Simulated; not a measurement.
# Am2O4, PBE: a self-consistent calculation at fixed positions

Program: an electronic-structure code (development build), plane waves with its own PAW datasets. The cell is a known structure type with other elements put in, at an estimated volume. It was generated, and needn't be a real material.

## Input

Lengths are in Å, energies in eV and positions fractional. Keys for the starting density, mixing and convergence are left out.

```yaml
crystal:
  lattice:
    - [2.72290219, 2.72290219, 0.0]
    - [-2.72290219, 2.72290219, 0.0]
    - [0.0, 0.0, 5.44580438]
  atoms:
    - { symbol: Am, position: [0.0, 0.0, 0.0], spin: 5.0 }
    - { symbol: Am, position: [0.5, 0.5, 0.5], spin: 5.0 }
    - { symbol: O, position: [0.5, 0.0, 0.25] }
    - { symbol: O, position: [0.0, 0.5, 0.75] }
    - { symbol: O, position: [0.5, 0.0, 0.75] }
    - { symbol: O, position: [0.0, 0.5, 0.25] }
kpoints:
  mp_grid: { grid: [5, 5, 4], shift: [0.0, 0.0, 0.0] }
magnetization:
  spin_polarized: true
scf:
  occupations: { method: fermi_dirac }
hamiltonian:
  pseudopotentials: { kind: paw }
  xc: pbe
basis:
  ecutwfc: 420
```

## Result

- Free energy: -33507.1926 eV per cell, -5584.5321 eV per atom (its zero depends on the PAW datasets)
- Energy extrapolated to zero smearing: -33507.0988 eV per cell
- Valence electrons: 58
- k-points at the start of the run: 18
- Spin: collinear
- Total spin moment of the cell: about 10.0 μB

Electrons near each atom are the smooth valence density's integral over a sphere (radii in Å: Am 1.40, O 0.95). The spheres may overlap, only waves up to 11 Å⁻¹ are summed, and the values aren't ionic charges. The spin moments are the program's own, from other spheres that don't overlap.

| Atom | Electrons | Spin moment, μB |
|---|---|---|
| Am 1 | 14.36 | 4.86 |
| Am 2 | 14.36 | 4.86 |
| O 3 | 5.67 | -0.17 |
| O 4 | 5.67 | -0.17 |
| O 5 | 5.67 | -0.17 |
| O 6 | 5.67 | -0.17 |

Long-wave Fourier components of the smooth valence density, as the integral over the cell of the density times exp(-iG·r), in electrons:

| h k l | d, Å | Re | Im |
|---|---|---|---|
| 1 0 1 | 3.144 | 18.0 | 0.00 |
| 1 0 -1 | 3.144 | 18.0 | 0.00 |
| 0 1 1 | 3.144 | 18.0 | 0.00 |
| 0 1 -1 | 3.144 | 18.0 | 0.00 |
| 0 0 2 | 2.723 | -1.67 | 0.00 |
| 1 1 0 | 2.723 | -1.67 | 0.00 |
| 1 -1 0 | 2.723 | -1.67 | 0.00 |
| 2 0 0 | 1.925 | 19.8 | 0.00 |
| 0 2 0 | 1.925 | 19.8 | 0.00 |
| 1 1 2 | 1.925 | 19.8 | 0.00 |
| 1 1 -2 | 1.925 | 19.8 | 0.00 |
| 1 -1 2 | 1.925 | 19.8 | 0.00 |
| 1 -1 -2 | 1.925 | 19.8 | 0.00 |
| 1 -2 1 | 1.642 | 5.52 | 0.00 |

This state isn't known to be the ground state. An open f shell has many self-consistent states, and a run often ends in a higher one.
